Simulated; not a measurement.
# S8RbP5, a composed functional: a self-consistent calculation at fixed positions

Program: an electronic-structure code (development build), plane waves with its own PAW datasets. The cell is a known structure type with other elements put in, at an estimated volume. It was generated, and needn't be a real material.

## Input

Lengths are in Å, energies in eV and positions fractional. Keys for the starting density, mixing and convergence are left out.

```yaml
crystal:
  lattice:
    - [0.0, 3.590378, 0.0]
    - [9.274969, -1.795189, 0.0]
    - [2.290124, 0.0, -8.704689]
  atoms:
    - { symbol: S, position: [0.2391, 0.4782, 0.8451] }
    - { symbol: S, position: [0.7609, 0.5218, 0.1549] }
    - { symbol: Rb, position: [0.5, 0.0, 0.5] }
    - { symbol: S, position: [0.1695, 0.339, 0.5131] }
    - { symbol: S, position: [0.8305, 0.661, 0.4869] }
    - { symbol: S, position: [0.0869, 0.1738, 0.1724] }
    - { symbol: S, position: [0.9131, 0.8262, 0.8276] }
    - { symbol: S, position: [0.5752, 0.1504, 0.8438] }
    - { symbol: S, position: [0.4248, 0.8496, 0.1562] }
    - { symbol: P, position: [0.2949, 0.5898, 0.3354] }
    - { symbol: P, position: [0.7051, 0.4102, 0.6646] }
    - { symbol: P, position: [0.3422, 0.6844, 0.9823] }
    - { symbol: P, position: [0.6578, 0.3156, 0.0177] }
    - { symbol: P, position: [0.0, 0.0, 0.0] }
kpoints:
  mp_grid: { grid: [5, 2, 2], shift: [0.5, 0.5, 0.5] }
magnetization:
  spin_polarized: false
scf:
  occupations: { method: fermi_dirac }
  lower_state_search: "off"
hamiltonian:
  pseudopotentials: { kind: paw }
  xc: { exchange: { rpw86: 0.19, rpbe: 0.81 }, correlation: pbe }
basis:
  ecutwfc: 420
```

## Result

- Free energy: -14344.1336 eV per cell, -1024.5810 eV per atom (its zero depends on the PAW datasets)
- Energy extrapolated to zero smearing: -14344.1227 eV per cell
- Valence electrons: 82
- k-points at the start of the run: 10
- Spin: not polarised

Electrons near each atom are the smooth valence density's integral over a sphere (radii in Å: S 1.32, Rb 1.40, P 1.39). The spheres may overlap, only waves up to 11 Å⁻¹ are summed, and the values aren't ionic charges.

| Atom | Electrons |
|---|---|
| S 1 | 5.26 |
| S 2 | 5.26 |
| Rb 3 | 7.46 |
| S 4 | 5.26 |
| S 5 | 5.26 |
| S 6 | 5.27 |
| S 7 | 5.27 |
| S 8 | 5.30 |
| S 9 | 5.30 |
| P 10 | 4.25 |
| P 11 | 4.25 |
| P 12 | 4.27 |
| P 13 | 4.27 |
| P 14 | 4.30 |

Long-wave Fourier components of the smooth valence density, as its integral over the cell times exp(-iG·r), in electrons:

| h k l | d, Å | Re | Im |
|---|---|---|---|
| 0 1 0 | 8.970 | -3.78 | 0.00 |
| 0 0 1 | 8.705 | 7.07 | 0.00 |
| 0 1 1 | 7.234 | 5.83 | 0.00 |
| 0 1 -1 | 5.578 | -1.31 | 0.00 |
| 0 2 0 | 4.485 | 4.44 | 0.00 |
| 0 2 1 | 4.478 | -9.96 | 0.00 |
| 0 1 2 | 4.378 | -0.22 | 0.00 |
| 0 0 2 | 4.352 | 8.93 | 0.00 |
| 0 2 -1 | 3.629 | 1.60 | 0.00 |
| 0 2 2 | 3.617 | 6.03 | 0.00 |
| 0 1 -2 | 3.575 | 5.98 | 0.00 |
| 1 0 0 | 3.521 | -2.91 | 0.00 |
| 1 -1 0 | 3.521 | -2.91 | 0.00 |
| 1 0 1 | 3.322 | -0.78 | 0.00 |

This state isn't known to be the ground state.
